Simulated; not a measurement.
# Sr3YCd2P4, a composed functional: a self-consistent calculation at fixed positions

Program: an electronic-structure code (development build), plane waves with its own PAW datasets. The cell is a crystal's, with a point defect. It was generated, and needn't be a real material.

## Input

Lengths are in Å, energies in eV and positions fractional. Keys for the starting density, mixing and convergence are left out.

```yaml
crystal:
  lattice:
    - [4.51968, -0.031298, 0.026034]
    - [2.31934, -8.064853, -0.071883]
    - [-0.044436, -0.076226, -7.609027]
  atoms:
    - { symbol: Sr, position: [0.295621, 0.388865, 0.40946] }
    - { symbol: Sr, position: [0.714849, 0.600923, 0.894858] }
    - { symbol: Sr, position: [0.480197, 0.061353, 0.733468] }
    - { symbol: "Y", position: [0.488219, 0.968402, 0.243126] }
    - { symbol: Cd, position: [0.065649, 0.811315, 0.571253] }
    - { symbol: Cd, position: [0.955874, 0.184073, 0.099795] }
    - { symbol: P, position: [0.089613, 0.859188, 0.944092] }
    - { symbol: P, position: [0.863543, 0.121408, 0.452164] }
    - { symbol: P, position: [0.281515, 0.375886, 0.989844] }
    - { symbol: P, position: [0.671389, 0.661668, 0.482476] }
kpoints:
  mp_grid: { grid: [4, 3, 3], shift: [0.0, 0.0, 0.0] }
magnetization:
  spin_polarized: false
scf:
  occupations: { method: fermi_dirac, width: 0.0312 }
  lower_state_search: "off"
hamiltonian:
  pseudopotentials: { kind: paw }
  xc:
    exchange: { pbe: { weight: 1.0, kappa: 1.236, mu: 0.1986 } }
    correlation: pbesol
basis:
  ecutwfc: 420
```

## Result

- Free energy: -34011.4023 eV per cell, -3401.1402 eV per atom (its zero depends on the PAW datasets)
- Energy extrapolated to zero smearing: -34011.3947 eV per cell
- Valence electrons: 101
- k-points at the start of the run: 19
- Spin: not polarised

Electrons near each atom are the smooth valence density's integral over a sphere (radii in Å: Sr 1.40, Y 1.40, Cd 1.40, P 1.39). The spheres may overlap, only waves up to 11 Å⁻¹ are summed, and the values aren't ionic charges.

| Atom | Electrons |
|---|---|
| Sr 1 | 8.04 |
| Sr 2 | 8.06 |
| Sr 3 | 8.08 |
| Y 4 | 8.81 |
| Cd 5 | 18.81 |
| Cd 6 | 18.82 |
| P 7 | 4.34 |
| P 8 | 4.52 |
| P 9 | 4.38 |
| P 10 | 4.41 |

Long-wave Fourier components of the smooth valence density, as its integral over the cell times exp(-iG·r), in electrons:

| h k l | d, Å | Re | Im |
|---|---|---|---|
| 0 1 0 | 8.047 | 19.0 | -0.54 |
| 0 0 1 | 7.607 | -2.61 | -3.18 |
| 0 1 1 | 5.586 | -20.3 | -23.4 |
| 0 1 -1 | 5.472 | 16.9 | -17.1 |
| 1 1 0 | 4.367 | 6.29 | -0.22 |
| 1 0 0 | 4.335 | 16.2 | -2.91 |
| 0 2 0 | 4.024 | -10.0 | -1.95 |
| 0 0 2 | 3.804 | 15.9 | -12.9 |
| 1 1 -1 | 3.797 | 7.38 | -22.6 |
| 1 0 -1 | 3.794 | 0.94 | 10.9 |
| 1 1 1 | 3.778 | -11.1 | -23.2 |
| 1 0 1 | 3.739 | 1.58 | 8.23 |
| 0 2 1 | 3.588 | 1.84 | -17.0 |
| 0 2 -1 | 3.527 | 2.95 | -16.9 |

This state isn't known to be the ground state.
